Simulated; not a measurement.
# Au3Li, PBE: a self-consistent calculation at fixed positions

Program: an electronic-structure code (development build), plane waves with its own PAW datasets. The cell is a crystal's, with a point defect. It was generated, and needn't be a real material.

## Input

Lengths are in Å, energies in eV and positions fractional. Keys for the starting density, mixing and convergence are left out.

```yaml
crystal:
  lattice:
    - [0.025693, 4.673199, -0.002966]
    - [4.166916, 0.022587, -0.026193]
    - [2.12318, 2.350568, -4.183935]
  atoms:
    - { symbol: Au, position: [0.993626, 0.95719, 0.030448] }
    - { symbol: Au, position: [0.298465, 0.475515, 0.961777] }
    - { symbol: Au, position: [0.740744, 0.451197, 0.984693] }
    - { symbol: Li, position: [0.73101, 0.227495, 0.561264] }
kpoints:
  mp_grid: { grid: [5, 5, 4], shift: [0.0, 0.5, 0.5] }
magnetization:
  spin_polarized: false
scf:
  occupations: { method: fermi_dirac }
  lower_state_search: "off"
hamiltonian:
  pseudopotentials: { kind: paw }
  xc: pbe
basis:
  ecutwfc: 420
```

## Result

- Free energy: -39648.8189 eV per cell, -9912.2047 eV per atom (its zero depends on the PAW datasets)
- Energy extrapolated to zero smearing: -39648.7952 eV per cell
- Valence electrons: 60
- k-points at the start of the run: 50
- Spin: not polarised

Electrons near each atom are the smooth valence density's integral over a sphere (radii in Å: Au 1.40, Li 1.40). The spheres may overlap, only waves up to 11 Å⁻¹ are summed, and the values aren't ionic charges.

| Atom | Electrons |
|---|---|
| Au 1 | 18.31 |
| Au 2 | 18.67 |
| Au 3 | 18.69 |
| Li 4 | 2.65 |

Long-wave Fourier components of the smooth valence density, as its integral over the cell times exp(-iG·r), in electrons:

| h k l | d, Å | Re | Im |
|---|---|---|---|
| 0 0 1 | 4.169 | 41.0 | 2.89 |
| 1 0 1 | 4.079 | 10.5 | -4.35 |
| 1 0 0 | 4.074 | 8.96 | 3.32 |
| 0 1 1 | 3.746 | -11.1 | -7.66 |
| 0 1 0 | 3.708 | -13.0 | -4.55 |
| 1 1 1 | 3.127 | 14.5 | 2.87 |
| 1 -1 0 | 3.093 | 12.2 | -3.56 |
| 1 1 2 | 2.514 | 13.2 | -0.55 |
| 1 -1 -1 | 2.494 | 14.1 | -1.48 |
| 1 1 0 | 2.489 | 15.7 | 3.86 |
| 1 -1 1 | 2.474 | 10.9 | -4.64 |
| 1 0 2 | 2.390 | 8.91 | -1.96 |
| 1 0 -1 | 2.388 | 5.29 | 2.02 |
| 2 0 1 | 2.337 | -6.58 | 0.12 |

This state isn't known to be the ground state.
